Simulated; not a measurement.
# Bi4Se4Te2, r2SCAN: a self-consistent calculation at fixed positions

Program: an electronic-structure code (development build), plane waves with its own PAW datasets. The cell is strained, with displaced atoms. It was generated, and needn't be a real material.

## Input

Lengths are in Å, energies in eV and positions fractional. Keys for the starting density, mixing and convergence are left out.

```yaml
crystal:
  lattice:
    - [6.564104, 3.878068, 0.00375]
    - [-2.141562, 3.797574, 0.043195]
    - [2.142242, 1.382058, 9.728578]
  atoms:
    - { symbol: Bi, position: [0.085625, 0.476073, 0.214222] }
    - { symbol: Bi, position: [0.62244, 0.987763, 0.201742] }
    - { symbol: Bi, position: [0.412167, 0.037948, 0.813212] }
    - { symbol: Bi, position: [0.903683, 0.520666, 0.803591] }
    - { symbol: Se, position: [0.300595, 0.56842, 0.618842] }
    - { symbol: Se, position: [0.83235, 0.010783, 0.625935] }
    - { symbol: Se, position: [0.195578, 0.034518, 0.413011] }
    - { symbol: Se, position: [0.701719, 0.493069, 0.369453] }
    - { symbol: Te, position: [0.979233, 0.93228, 0.009785] }
    - { symbol: Te, position: [0.484447, 0.541793, 0.998827] }
kpoints:
  mp_grid: { grid: [3, 4, 2], shift: [0.0, 0.0, 0.5] }
magnetization:
  spin_polarized: false
scf:
  occupations: { method: fermi_dirac }
  lower_state_search: "off"
hamiltonian:
  pseudopotentials: { kind: paw }
  xc: r2scan
total_charge: -2
basis:
  ecutwfc: 500
```

## Result

- Free energy: -85529.9474 eV per cell, -8552.9947 eV per atom (its zero depends on the PAW datasets)
- Energy extrapolated to zero smearing: -85529.8467 eV per cell
- Valence electrons: 158
- k-points at the start of the run: 12
- Spin: not polarised

Electrons near each atom are the smooth valence density's integral over a sphere (radii in Å: Bi 1.40, Se 1.40, Te 1.40). The spheres may overlap, only waves up to 11 Å⁻¹ are summed, and the values aren't ionic charges.

| Atom | Electrons |
|---|---|
| Bi 1 | 12.74 |
| Bi 2 | 12.76 |
| Bi 3 | 12.76 |
| Bi 4 | 12.75 |
| Se 5 | 14.83 |
| Se 6 | 14.89 |
| Se 7 | 14.83 |
| Se 8 | 14.93 |
| Te 9 | 14.24 |
| Te 10 | 14.21 |

Long-wave Fourier components of the smooth valence density, as its integral over the cell times exp(-iG·r), in electrons:

| h k l | d, Å | Re | Im |
|---|---|---|---|
| 0 0 1 | 9.726 | 1.57 | 0.47 |
| 1 0 0 | 7.374 | 4.67 | 2.32 |
| 1 0 1 | 6.758 | 0.90 | 4.64 |
| 1 0 -1 | 5.268 | -8.45 | 5.04 |
| 0 0 2 | 4.863 | -4.70 | 0.84 |
| 1 0 2 | 4.635 | -0.94 | -14.2 |
| 0 1 0 | 4.358 | 0.13 | 7.41 |
| 0 1 1 | 4.008 | -6.05 | 9.60 |
| 0 1 -1 | 3.947 | 2.51 | 3.52 |
| 2 0 1 | 3.780 | -3.10 | 8.19 |
| 1 1 0 | 3.776 | 7.26 | 1.96 |
| 1 -1 0 | 3.728 | 7.02 | 1.68 |
| 1 1 1 | 3.709 | -16.9 | 13.8 |
| 2 0 0 | 3.687 | -1.85 | 7.53 |

This state isn't known to be the ground state.
